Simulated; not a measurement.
# B8Os6Sc2, PBEsol: a self-consistent calculation at fixed positions

Program: an electronic-structure code (development build), plane waves with its own PAW datasets. The cell is strained, with displaced atoms. It was generated, and needn't be a real material.

## Input

Lengths are in Å, energies in eV and positions fractional. Keys for the starting density, mixing and convergence are left out.

```yaml
crystal:
  lattice:
    - [2.916289, -0.024337, -0.001292]
    - [1.5068, -5.926778, 0.02699]
    - [0.004299, 0.046005, -9.726621]
  atoms:
    - { symbol: B, position: [0.637321, 0.713083, 0.74862] }
    - { symbol: B, position: [0.361152, 0.293419, 0.247277] }
    - { symbol: Os, position: [0.206074, 0.593423, 0.391329] }
    - { symbol: Os, position: [0.803621, 0.404227, 0.895112] }
    - { symbol: Os, position: [0.802927, 0.407487, 0.605586] }
    - { symbol: Os, position: [0.210092, 0.597623, 0.105324] }
    - { symbol: B, position: [0.390406, 0.256025, 0.74947] }
    - { symbol: B, position: [0.64129, 0.73218, 0.251678] }
    - { symbol: Sc, position: [0.492831, 0.997794, 0.994672] }
    - { symbol: Sc, position: [0.506611, 0.99708, 0.497484] }
    - { symbol: B, position: [0.145759, 0.691988, 0.888393] }
    - { symbol: B, position: [0.834168, 0.311865, 0.389851] }
    - { symbol: B, position: [0.831, 0.309516, 0.108857] }
    - { symbol: B, position: [0.152488, 0.70257, 0.605695] }
    - { symbol: Os, position: [0.011459, 0.974064, 0.74862] }
    - { symbol: Os, position: [0.992048, 0.026241, 0.245979] }
kpoints:
  mp_grid: { grid: [6, 3, 2], shift: [0.5, 0.0, 0.5] }
magnetization:
  spin_polarized: false
scf:
  occupations: { method: gaussian, width: 0.2346 }
  lower_state_search: "off"
hamiltonian:
  pseudopotentials: { kind: paw }
  xc: pbesol
basis:
  ecutwfc: 420
```

## Result

- Free energy: -72957.7369 eV per cell, -4559.8586 eV per atom (its zero depends on the PAW datasets)
- Energy extrapolated to zero smearing: -72957.6914 eV per cell
- Valence electrons: 142
- k-points at the start of the run: 18
- Spin: not polarised

Electrons near each atom are the smooth valence density's integral over a sphere (radii in Å: B 1.15, Os 1.40, Sc 1.40). The spheres may overlap, only waves up to 11 Å⁻¹ are summed, and the values aren't ionic charges.

| Atom | Electrons |
|---|---|
| B 1 | 3.32 |
| B 2 | 3.32 |
| Os 3 | 15.43 |
| Os 4 | 15.35 |
| Os 5 | 15.31 |
| Os 6 | 15.39 |
| B 7 | 3.30 |
| B 8 | 3.34 |
| Sc 9 | 9.89 |
| Sc 10 | 9.87 |
| B 11 | 3.24 |
| B 12 | 3.25 |
| B 13 | 3.27 |
| B 14 | 3.25 |
| Os 15 | 15.59 |
| Os 16 | 15.47 |

Long-wave Fourier components of the smooth valence density, as its integral over the cell times exp(-iG·r), in electrons:

| h k l | d, Å | Re | Im |
|---|---|---|---|
| 0 0 1 | 9.726 | 0.42 | -0.10 |
| 0 1 0 | 5.914 | -4.62 | 0.56 |
| 0 1 -1 | 5.074 | -8.24 | -0.82 |
| 0 1 1 | 5.032 | 8.70 | 0.49 |
| 0 0 2 | 4.863 | -3.26 | 0.03 |
| 0 1 -2 | 3.774 | -14.8 | 0.30 |
| 0 1 2 | 3.739 | -14.2 | -0.15 |
| 0 0 3 | 3.242 | 0.08 | 0.63 |
| 0 2 0 | 2.957 | 33.7 | 0.38 |
| 0 1 -3 | 2.854 | -17.1 | 0.33 |
| 1 1 0 | 2.842 | 15.1 | -0.59 |
| 0 2 -1 | 2.837 | 22.0 | -0.41 |
| 0 1 3 | 2.832 | 15.0 | 0.29 |
| 0 2 1 | 2.822 | -22.5 | -0.27 |

This state isn't known to be the ground state.
